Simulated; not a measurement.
# Br4OsNi, a composed functional: a self-consistent calculation at fixed positions

Program: an electronic-structure code (development build), plane waves with its own PAW datasets. The cell is a crystal's, with a point defect. It was generated, and needn't be a real material.

## Input

Lengths are in Å, energies in eV and positions fractional. Keys for the starting density, mixing and convergence are left out.

```yaml
crystal:
  lattice:
    - [4.348106, 4.847514, -0.121423]
    - [4.088689, -4.600467, -0.071163]
    - [0.086468, 0.02149, -3.930375]
  atoms:
    - { symbol: Br, position: [0.194483, 0.833973, 0.46925] }
    - { symbol: Br, position: [0.805503, 0.213465, 0.501597] }
    - { symbol: Os, position: [0.989917, 0.986565, 0.008139] }
    - { symbol: Br, position: [0.258997, 0.298535, 0.006112] }
    - { symbol: Br, position: [0.693043, 0.689211, 0.010639] }
    - { symbol: Ni, position: [0.507847, 0.006351, 0.770956] }
kpoints:
  mp_grid: { grid: [3, 3, 5], shift: [0.5, 0.0, 0.0] }
magnetization:
  spin_polarized: false
scf:
  occupations: { method: fermi_dirac }
  lower_state_search: "off"
hamiltonian:
  pseudopotentials: { kind: paw }
  xc: { exchange: rpbe, correlation: lda }
total_charge: -1
basis:
  ecutwfc: 420
```

## Result

- Free energy: -28670.9241 eV per cell, -4778.4874 eV per atom (its zero depends on the PAW datasets)
- Energy extrapolated to zero smearing: -28670.8151 eV per cell
- Valence electrons: 63
- k-points at the start of the run: 23
- Spin: not polarised

Electrons near each atom are the smooth valence density's integral over a sphere (radii in Å: Br 1.40, Os 1.40, Ni 1.38). The spheres may overlap, only waves up to 11 Å⁻¹ are summed, and the values aren't ionic charges.

| Atom | Electrons |
|---|---|
| Br 1 | 6.25 |
| Br 2 | 6.20 |
| Os 3 | 14.79 |
| Br 4 | 6.27 |
| Br 5 | 6.26 |
| Ni 6 | 17.35 |

Long-wave Fourier components of the smooth valence density, as its integral over the cell times exp(-iG·r), in electrons:

| h k l | d, Å | Re | Im |
|---|---|---|---|
| 1 0 0 | 6.466 | -1.24 | 1.35 |
| 0 1 0 | 6.114 | 30.6 | -0.29 |
| 1 -1 0 | 4.718 | -0.79 | -0.10 |
| 1 1 0 | 4.210 | -2.58 | 0.40 |
| 0 0 1 | 3.927 | 13.4 | 13.2 |
| 1 0 1 | 3.418 | 3.32 | -14.5 |
| 0 1 1 | 3.345 | 8.47 | 14.5 |
| 1 0 -1 | 3.299 | 5.71 | 15.1 |
| 0 1 -1 | 3.265 | 5.83 | -12.2 |
| 2 0 0 | 3.233 | 13.1 | -2.02 |
| 0 2 0 | 3.057 | 14.1 | 1.33 |
| 1 -1 1 | 3.032 | 16.9 | -13.0 |
| 1 -1 -1 | 3.005 | 17.8 | 15.0 |
| 2 -1 0 | 3.002 | 17.4 | -1.32 |

This state isn't known to be the ground state.
